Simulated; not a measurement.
# Br4Be2, r2SCAN: a self-consistent calculation at fixed positions

Program: an electronic-structure code (development build), plane waves with its own PAW datasets. The cell matches entry 1526850 of the Crystallography Open Database, at 1.042 times its volume per atom.

## Input

Lengths are in Å, energies in eV and positions fractional. Keys for the starting density, mixing and convergence are left out.

```yaml
crystal:
  lattice:
    - [0.0, 0.0, 5.62045]
    - [5.646813, 0.0, 0.0]
    - [2.823407, 5.275192, -2.810225]
  atoms:
    - { symbol: Br, position: [0.11501, 0.09919, 0.23002] }
    - { symbol: Br, position: [0.88499, 0.90081, 0.76998] }
    - { symbol: Br, position: [0.38499, 0.32921, 0.76998] }
    - { symbol: Br, position: [0.61501, 0.67079, 0.23002] }
    - { symbol: Be, position: [0.25, 0.0, 0.0] }
    - { symbol: Be, position: [0.75, 0.0, 0.0] }
kpoints:
  mp_grid: { grid: [4, 4, 4], shift: [0.0, 0.0, 0.5] }
magnetization:
  spin_polarized: false
scf:
  occupations: { method: fermi_dirac }
  lower_state_search: "off"
hamiltonian:
  pseudopotentials: { kind: paw }
  xc: r2scan
basis:
  ecutwfc: 500
```

## Result

- Free energy: -11365.0394 eV per cell, -1894.1732 eV per atom (its zero depends on the PAW datasets)
- Energy extrapolated to zero smearing: -11365.0394 eV per cell
- Valence electrons: 32
- k-points at the start of the run: 17
- Spin: not polarised

Electrons near each atom are the smooth valence density's integral over a sphere (radii in Å: Br 1.40, Be 1.31). The spheres may overlap, only waves up to 11 Å⁻¹ are summed, and the values aren't ionic charges.

| Atom | Electrons |
|---|---|
| Br 1 | 6.18 |
| Br 2 | 6.18 |
| Br 3 | 6.18 |
| Br 4 | 6.18 |
| Be 5 | 2.06 |
| Be 6 | 2.06 |

Long-wave Fourier components of the smooth valence density, as its integral over the cell times exp(-iG·r), in electrons:

| h k l | d, Å | Re | Im |
|---|---|---|---|
| 0 0 1 | 5.275 | 5.09 | 0.00 |
| 0 1 0 | 4.979 | 5.64 | 0.00 |
| 0 1 1 | 4.979 | 5.64 | 0.00 |
| 1 1 1 | 3.179 | -12.2 | 0.00 |
| 1 1 -1 | 3.179 | 12.2 | 0.00 |
| 1 -1 0 | 3.179 | 12.2 | 0.00 |
| 1 -1 -2 | 3.179 | -12.2 | 0.00 |
| 0 1 2 | 2.985 | -0.67 | 0.00 |
| 0 1 -1 | 2.985 | -0.67 | 0.00 |
| 0 2 1 | 2.823 | -8.14 | 0.00 |
| 2 0 -1 | 2.810 | 9.46 | 0.00 |
| 0 0 2 | 2.638 | -7.62 | 0.00 |
| 0 2 0 | 2.489 | -0.49 | 0.00 |
| 0 2 2 | 2.489 | -0.49 | 0.00 |

This state isn't known to be the ground state.
